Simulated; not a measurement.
# ZrRb5, a composed functional: a self-consistent calculation at fixed positions

Program: an electronic-structure code (development build), plane waves with its own PAW datasets. The cell is a known structure type with other elements put in, at an estimated volume. It was generated, and needn't be a real material.

## Input

Lengths are in Å, energies in eV and positions fractional. Keys for the starting density, mixing and convergence are left out.

```yaml
crystal:
  lattice:
    - [3.58716, 6.213137, 0.0]
    - [-3.58716, 6.213137, 0.0]
    - [0.0, 0.0, 5.617641]
  atoms:
    - { symbol: Zr, position: [0.0, 0.0, 0.0] }
    - { symbol: Rb, position: [0.5, 0.5, 0.5] }
    - { symbol: Rb, position: [0.5, 0.0, 0.5] }
    - { symbol: Rb, position: [0.0, 0.5, 0.5] }
    - { symbol: Rb, position: [0.3333, 0.3334, 0.0] }
    - { symbol: Rb, position: [0.6666, 0.6667, 0.0] }
kpoints:
  mp_grid: { grid: [3, 3, 3], shift: [0.0, 0.0, 0.5] }
magnetization:
  spin_polarized: false
scf:
  occupations: { method: gaussian, width: 0.063 }
  lower_state_search: "off"
hamiltonian:
  pseudopotentials: { kind: paw }
  xc: { exchange: r2scan, correlation: pbe }
basis:
  ecutwfc: 500
```

## Result

- Free energy: -20573.5265 eV per cell, -3428.9211 eV per atom (its zero depends on the PAW datasets)
- Energy extrapolated to zero smearing: -20573.5105 eV per cell
- Valence electrons: 57
- k-points at the start of the run: 8
- Spin: not polarised

Electrons near each atom are the smooth valence density's integral over a sphere (radii in Å: Zr 1.40, Rb 1.40). The spheres may overlap, only waves up to 11 Å⁻¹ are summed, and the values aren't ionic charges.

| Atom | Electrons |
|---|---|
| Zr 1 | 9.65 |
| Rb 2 | 7.52 |
| Rb 3 | 7.52 |
| Rb 4 | 7.52 |
| Rb 5 | 7.53 |
| Rb 6 | 7.53 |

Long-wave Fourier components of the smooth valence density, as its integral over the cell times exp(-iG·r), in electrons:

| h k l | d, Å | Re | Im |
|---|---|---|---|
| 0 1 0 | 6.213 | -4.19 | 0.00 |
| 1 0 0 | 6.213 | -4.19 | 0.00 |
| 1 1 0 | 6.213 | -4.19 | 0.00 |
| 0 0 1 | 5.618 | 2.80 | 0.00 |
| 0 1 1 | 4.167 | 7.67 | 0.00 |
| 0 1 -1 | 4.167 | 7.67 | 0.00 |
| 1 0 1 | 4.167 | 7.67 | 0.00 |
| 1 0 -1 | 4.167 | 7.67 | 0.00 |
| 1 1 1 | 4.167 | 7.67 | 0.00 |
| 1 1 -1 | 4.167 | 7.67 | 0.00 |
| 1 -1 0 | 3.587 | 11.8 | 0.01 |
| 1 2 0 | 3.587 | 11.8 | 0.00 |
| 2 1 0 | 3.587 | 11.8 | 0.00 |
| 0 2 0 | 3.107 | 14.5 | 0.00 |

This state isn't known to be the ground state.
